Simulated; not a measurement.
# Tl3Se3As, PBE: a self-consistent calculation at fixed positions

Program: an electronic-structure code (development build), plane waves with its own PAW datasets. The cell matches entry 1527527 of the Crystallography Open Database, at 1.030 times its volume per atom.

## Input

Lengths are in Å, energies in eV and positions fractional. Keys for the starting density, mixing and convergence are left out.

```yaml
crystal:
  lattice:
    - [4.983576, 2.877265, 2.387946]
    - [-4.983576, 2.877265, 2.387946]
    - [0.0, -5.754541, 2.387946]
  atoms:
    - { symbol: Tl, position: [0.2052, 0.2052, 0.5896] }
    - { symbol: Tl, position: [0.5896, 0.2052, 0.2052] }
    - { symbol: Tl, position: [0.2052, 0.5896, 0.2052] }
    - { symbol: Se, position: [0.6532, 0.6532, 0.0376] }
    - { symbol: Se, position: [0.0376, 0.6532, 0.6532] }
    - { symbol: Se, position: [0.6532, 0.0376, 0.6532] }
    - { symbol: As, position: [0.745, 0.745, 0.745] }
kpoints:
  mp_grid: { grid: [3, 3, 3], shift: [0.5, 0.5, 0.5] }
magnetization:
  spin_polarized: false
scf:
  occupations: { method: fermi_dirac, width: 0.0555 }
  lower_state_search: "off"
hamiltonian:
  pseudopotentials: { kind: paw }
  xc: pbe
basis:
  ecutwfc: 420
```

## Result

- Free energy: -55596.1327 eV per cell, -7942.3047 eV per atom (its zero depends on the PAW datasets)
- Energy extrapolated to zero smearing: -55596.1228 eV per cell
- Valence electrons: 102
- k-points at the start of the run: 6
- Spin: not polarised

Electrons near each atom are the smooth valence density's integral over a sphere (radii in Å: Tl 1.40, Se 1.40, As 1.40). The spheres may overlap, only waves up to 11 Å⁻¹ are summed, and the values aren't ionic charges.

| Atom | Electrons |
|---|---|
| Tl 1 | 11.17 |
| Tl 2 | 11.17 |
| Tl 3 | 11.17 |
| Se 4 | 15.06 |
| Se 5 | 15.06 |
| Se 6 | 15.06 |
| As 7 | 14.47 |

Long-wave Fourier components of the smooth valence density, as its integral over the cell times exp(-iG·r), in electrons:

| h k l | d, Å | Re | Im |
|---|---|---|---|
| 0 1 0 | 5.513 | -5.86 | 18.3 |
| 1 0 0 | 5.513 | -5.86 | 18.3 |
| 0 0 1 | 5.513 | -5.86 | 18.3 |
| 1 0 -1 | 4.984 | 0.85 | 0.00 |
| 0 1 -1 | 4.984 | 0.85 | 0.00 |
| 1 -1 0 | 4.984 | 0.85 | 0.00 |
| 1 1 -1 | 3.697 | 11.4 | 9.73 |
| 1 -1 1 | 3.697 | 11.4 | 9.73 |
| 1 -1 -1 | 3.697 | 11.4 | -9.73 |
| 1 1 0 | 3.308 | -25.1 | 20.5 |
| 1 0 1 | 3.308 | -25.1 | 20.5 |
| 0 1 1 | 3.308 | -25.1 | 20.5 |
| 0 1 -2 | 2.969 | -5.80 | -3.59 |
| 0 2 -1 | 2.969 | -5.80 | 3.59 |

This state isn't known to be the ground state.
